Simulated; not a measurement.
# CaO, r2SCAN: a self-consistent calculation at fixed positions

Program: an electronic-structure code (development build), plane waves with its own PAW datasets. The cell matches entry 9006729 of the Crystallography Open Database, at 1.034 times its volume per atom.

## Input

Lengths are in Å, energies in eV and positions fractional. Keys for the starting density, mixing and convergence are left out.

```yaml
crystal:
  lattice:
    - [0.0, 2.5144903, 2.5144903]
    - [2.5144903, 0.0, 2.5144903]
    - [2.5144903, 2.5144903, 0.0]
  atoms:
    - { symbol: Ca, position: [0.0, 0.0, 0.0] }
    - { symbol: O, position: [0.5, 0.5, 0.5] }
kpoints:
  mp_grid: { grid: [6, 6, 6], shift: [0.0, 0.0, 0.0] }
magnetization:
  spin_polarized: false
scf:
  occupations: { method: fermi_dirac }
  lower_state_search: "off"
hamiltonian:
  pseudopotentials: { kind: paw }
  xc: r2scan
basis:
  ecutwfc: 500
```

## Result

- Free energy: -2393.9100 eV per cell, -1196.9550 eV per atom (its zero depends on the PAW datasets)
- Energy extrapolated to zero smearing: -2393.9100 eV per cell
- Valence electrons: 16
- k-points at the start of the run: 16
- Spin: not polarised

Electrons near each atom are the smooth valence density's integral over a sphere (radii in Å: Ca 1.40, O 0.95). The spheres may overlap, only waves up to 11 Å⁻¹ are summed, and the values aren't ionic charges.

| Atom | Electrons |
|---|---|
| Ca 1 | 8.46 |
| O 2 | 5.63 |

Long-wave Fourier components of the smooth valence density, as its integral over the cell times exp(-iG·r), in electrons:

| h k l | d, Å | Re | Im |
|---|---|---|---|
| 0 1 0 | 2.904 | 0.97 | 0.00 |
| 1 0 0 | 2.904 | 0.97 | 0.00 |
| 1 1 1 | 2.904 | 0.97 | 0.00 |
| 0 0 1 | 2.904 | 0.97 | 0.00 |
| 0 1 1 | 2.514 | 8.80 | 0.00 |
| 1 0 1 | 2.514 | 8.80 | 0.00 |
| 1 1 0 | 2.514 | 8.80 | 0.00 |
| 0 1 -1 | 1.778 | 5.37 | 0.00 |
| 1 0 -1 | 1.778 | 5.37 | 0.00 |
| 1 1 2 | 1.778 | 5.37 | 0.00 |
| 1 2 1 | 1.778 | 5.37 | 0.00 |
| 1 -1 0 | 1.778 | 5.37 | 0.00 |
| 2 1 1 | 1.778 | 5.37 | 0.00 |
| 0 2 1 | 1.516 | 0.30 | 0.00 |

This state isn't known to be the ground state.
